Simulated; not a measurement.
# Ni4P2, r2SCAN: a self-consistent calculation at fixed positions

Program: an electronic-structure code (development build), plane waves with its own PAW datasets. The cell is a known structure type with other elements put in, at an estimated volume. It was generated, and needn't be a real material.

## Input

Lengths are in Å, energies in eV and positions fractional. Keys for the starting density, mixing and convergence are left out.

```yaml
crystal:
  lattice:
    - [1.952917, 3.382551, 0.0]
    - [-1.952917, 3.382551, 0.0]
    - [0.0, 0.0, 4.795604]
  atoms:
    - { symbol: Ni, position: [0.0, 0.0, 0.0] }
    - { symbol: Ni, position: [0.0, 0.0, 0.5] }
    - { symbol: P, position: [0.3333, 0.3334, 0.25] }
    - { symbol: P, position: [0.6666, 0.6667, 0.75] }
    - { symbol: Ni, position: [0.3333, 0.3334, 0.75] }
    - { symbol: Ni, position: [0.6666, 0.6667, 0.25] }
kpoints:
  mp_grid: { grid: [5, 5, 4], shift: [0.0, 0.0, 0.0] }
magnetization:
  spin_polarized: false
scf:
  occupations: { method: fermi_dirac }
  lower_state_search: "off"
hamiltonian:
  pseudopotentials: { kind: paw }
  xc: r2scan
basis:
  ecutwfc: 500
```

## Result

- Free energy: -24900.9940 eV per cell, -4150.1657 eV per atom (its zero depends on the PAW datasets)
- Energy extrapolated to zero smearing: -24900.9283 eV per cell
- Valence electrons: 82
- k-points at the start of the run: 27
- Spin: not polarised

Electrons near each atom are the smooth valence density's integral over a sphere (radii in Å: Ni 1.38, P 1.39). The spheres may overlap, only waves up to 11 Å⁻¹ are summed, and the values aren't ionic charges.

| Atom | Electrons |
|---|---|
| Ni 1 | 18.11 |
| Ni 2 | 18.11 |
| P 3 | 5.16 |
| P 4 | 5.16 |
| Ni 5 | 18.44 |
| Ni 6 | 18.44 |

Long-wave Fourier components of the smooth valence density, as the integral over the cell of the density times exp(-iG·r), in electrons:

| h k l | d, Å | Re | Im |
|---|---|---|---|
| 0 1 0 | 3.383 | 12.2 | 0.01 |
| 1 0 0 | 3.383 | 12.2 | -0.01 |
| 1 1 0 | 3.383 | 12.2 | 0.00 |
| 0 1 1 | 2.764 | 20.2 | -0.01 |
| 0 1 -1 | 2.764 | -20.2 | 0.01 |
| 1 0 1 | 2.764 | 20.2 | 0.01 |
| 1 0 -1 | 2.764 | -20.2 | -0.01 |
| 1 1 1 | 2.764 | -20.2 | 0.00 |
| 1 1 -1 | 2.764 | 20.2 | 0.00 |
| 0 0 2 | 2.398 | -1.78 | 0.00 |
| 0 1 2 | 1.956 | 31.2 | 0.00 |
| 0 1 -2 | 1.956 | 31.2 | 0.00 |
| 1 0 2 | 1.956 | 31.2 | 0.00 |
| 1 0 -2 | 1.956 | 31.2 | 0.00 |

This state isn't known to be the ground state. Spin polarisation was switched off, and a magnetic state may lie much lower.
